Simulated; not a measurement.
# Cu2S4, r2SCAN0: a self-consistent calculation at fixed positions

Program: an electronic-structure code (development build), plane waves with its own PAW datasets. The cell is a known structure type with other elements put in, at an estimated volume. It was generated, and needn't be a real material.

## Input

Lengths are in Å, energies in eV and positions fractional. Keys for the starting density, mixing and convergence are left out.

```yaml
crystal:
  lattice:
    - [3.39757475, 0.0, 0.0]
    - [0.0, 4.47633073, 0.0]
    - [0.0, 0.0, 5.43410338]
  atoms:
    - { symbol: Cu, position: [0.0, 0.0, 0.0], spin: 1.0 }
    - { symbol: Cu, position: [0.5, 0.5, 0.5], spin: -1.0 }
    - { symbol: S, position: [0.0, 0.203, 0.375], spin: 0.0 }
    - { symbol: S, position: [0.5, 0.297, 0.875], spin: 0.0 }
    - { symbol: S, position: [0.0, 0.797, 0.625], spin: 0.0 }
    - { symbol: S, position: [0.5, 0.703, 0.125], spin: 0.0 }
kpoints:
  mp_grid: { grid: [3, 2, 2], shift: [0, 0, 0] }
magnetization:
  spin_polarized: true
scf:
  occupations: { method: fermi_dirac }
hamiltonian:
  pseudopotentials: { kind: paw }
  xc: r2scan0
basis:
  ecutwfc: 500
```

## Result

The hybrid ran on the mesh above. Its free energy and density were then corrected to a 5×4×4 mesh, by adding the change that an r2SCAN run showed between the two meshes.

- Free energy: -16878.7903 eV per cell, -2813.1317 eV per atom (its zero depends on the PAW datasets)
- Valence electrons: 62
- k-points at the start of the run: 8
- Spin: collinear
- Total spin moment of the cell: about -0.1 μB

Electrons near each atom are the smooth valence density's integral over a sphere (radii in Å: Cu 1.40, S 1.32). The spheres may overlap, only waves up to 11 Å⁻¹ are summed, and the values aren't ionic charges. The spin moments are the program's own, from other spheres that don't overlap.

| Atom | Electrons | Spin moment, μB |
|---|---|---|
| Cu 1 | 19.42 | -0.04 |
| Cu 2 | 19.42 | -0.04 |
| S 3 | 5.49 | -0.02 |
| S 4 | 5.49 | -0.02 |
| S 5 | 5.49 | -0.02 |
| S 6 | 5.49 | -0.02 |

Long-wave Fourier components of the smooth valence density, as the integral over the cell of the density times exp(-iG·r), in electrons:

| h k l | d, Å | Re | Im |
|---|---|---|---|
| 0 1 1 | 3.455 | 28.4 | 0.00 |
| 0 1 -1 | 3.455 | 28.4 | 0.00 |
| 1 0 1 | 2.881 | 22.0 | 0.00 |
| 1 0 -1 | 2.881 | 22.0 | 0.00 |
| 0 0 2 | 2.717 | 27.9 | 0.00 |
| 1 1 0 | 2.706 | 30.2 | 0.00 |
| 1 -1 0 | 2.706 | 30.2 | 0.00 |
| 1 1 1 | 2.422 | -4.27 | 0.00 |
| 1 1 -1 | 2.422 | 4.27 | 0.00 |
| 1 -1 1 | 2.422 | 4.27 | 0.00 |
| 1 -1 -1 | 2.422 | -4.27 | 0.00 |
| 0 1 2 | 2.323 | 5.59 | 0.00 |
| 0 1 -2 | 2.323 | -5.59 | 0.00 |
| 0 2 0 | 2.238 | 20.3 | 0.00 |

This state isn't known to be the ground state. The atoms' spin moments are those before the correction to the finer mesh.
